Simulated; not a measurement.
# K2Re8Al2, a composed functional: a self-consistent calculation at fixed positions

Program: an electronic-structure code (development build), plane waves with its own PAW datasets. The cell is a known structure type with other elements put in, at an estimated volume. It was generated, and needn't be a real material.

## Input

Lengths are in Å, energies in eV and positions fractional. Keys for the starting density, mixing and convergence are left out.

```yaml
crystal:
  lattice:
    - [0.0, 6.13045652, 0.0]
    - [6.13045652, 0.0, 0.0]
    - [3.06522826, 3.06522826, -7.13135897]
  atoms:
    - { symbol: K, position: [0.375, 0.125, 0.75] }
    - { symbol: K, position: [0.625, 0.875, 0.25] }
    - { symbol: Re, position: [0.8952, 0.7999, 0.9182] }
    - { symbol: Re, position: [0.2999, 0.1866, 0.4182] }
    - { symbol: Re, position: [0.6866, 0.2819, 0.9182] }
    - { symbol: Re, position: [0.7819, 0.3952, 0.4182] }
    - { symbol: Re, position: [0.1048, 0.2001, 0.0818] }
    - { symbol: Re, position: [0.7001, 0.8134, 0.5818] }
    - { symbol: Re, position: [0.3134, 0.7181, 0.0818] }
    - { symbol: Re, position: [0.2181, 0.6048, 0.5818] }
    - { symbol: Al, position: [0.875, 0.625, 0.75] }
    - { symbol: Al, position: [0.125, 0.375, 0.25] }
kpoints:
  mp_grid: { grid: [3, 3, 3], shift: [0.0, 0.0, 0.5] }
magnetization:
  spin_polarized: false
scf:
  occupations: { method: fermi_dirac }
  lower_state_search: "off"
hamiltonian:
  pseudopotentials: { kind: paw }
  xc: { exchange: r2scan, correlation: pbe }
basis:
  ecutwfc: 500
```

## Result

- Free energy: -91147.3325 eV per cell, -7595.6110 eV per atom (its zero depends on the PAW datasets)
- Energy extrapolated to zero smearing: -91147.1012 eV per cell
- Valence electrons: 144
- k-points at the start of the run: 6
- Spin: not polarised

Electrons near each atom are the smooth valence density's integral over a sphere (radii in Å: K 1.40, Re 1.40, Al 1.40). The spheres may overlap, only waves up to 11 Å⁻¹ are summed, and the values aren't ionic charges.

| Atom | Electrons |
|---|---|
| K 1 | 8.16 |
| K 2 | 8.16 |
| Re 3 | 13.34 |
| Re 4 | 13.34 |
| Re 5 | 13.34 |
| Re 6 | 13.34 |
| Re 7 | 13.34 |
| Re 8 | 13.34 |
| Re 9 | 13.34 |
| Re 10 | 13.34 |
| Al 11 | 4.88 |
| Al 12 | 4.88 |

Long-wave Fourier components of the smooth valence density, as its integral over the cell times exp(-iG·r), in electrons:

| h k l | d, Å | Re | Im |
|---|---|---|---|
| 0 1 0 | 5.632 | 0.13 | 0.00 |
| 0 1 1 | 5.632 | 0.13 | 0.00 |
| 1 0 0 | 5.632 | -0.13 | 0.00 |
| 1 0 1 | 5.632 | 0.13 | 0.00 |
| 0 1 2 | 3.757 | 17.1 | 0.00 |
| 0 1 -1 | 3.757 | 17.1 | 0.00 |
| 1 0 2 | 3.757 | -17.1 | 0.00 |
| 1 0 -1 | 3.757 | 17.1 | 0.00 |
| 1 1 0 | 3.704 | -12.3 | 0.00 |
| 1 1 2 | 3.704 | 12.3 | 0.00 |
| 1 -1 1 | 3.704 | 12.3 | 0.00 |
| 1 -1 -1 | 3.704 | -12.3 | 0.00 |
| 0 0 2 | 3.566 | 26.0 | 0.00 |
| 0 2 1 | 3.065 | -12.5 | 0.00 |

This state isn't known to be the ground state.
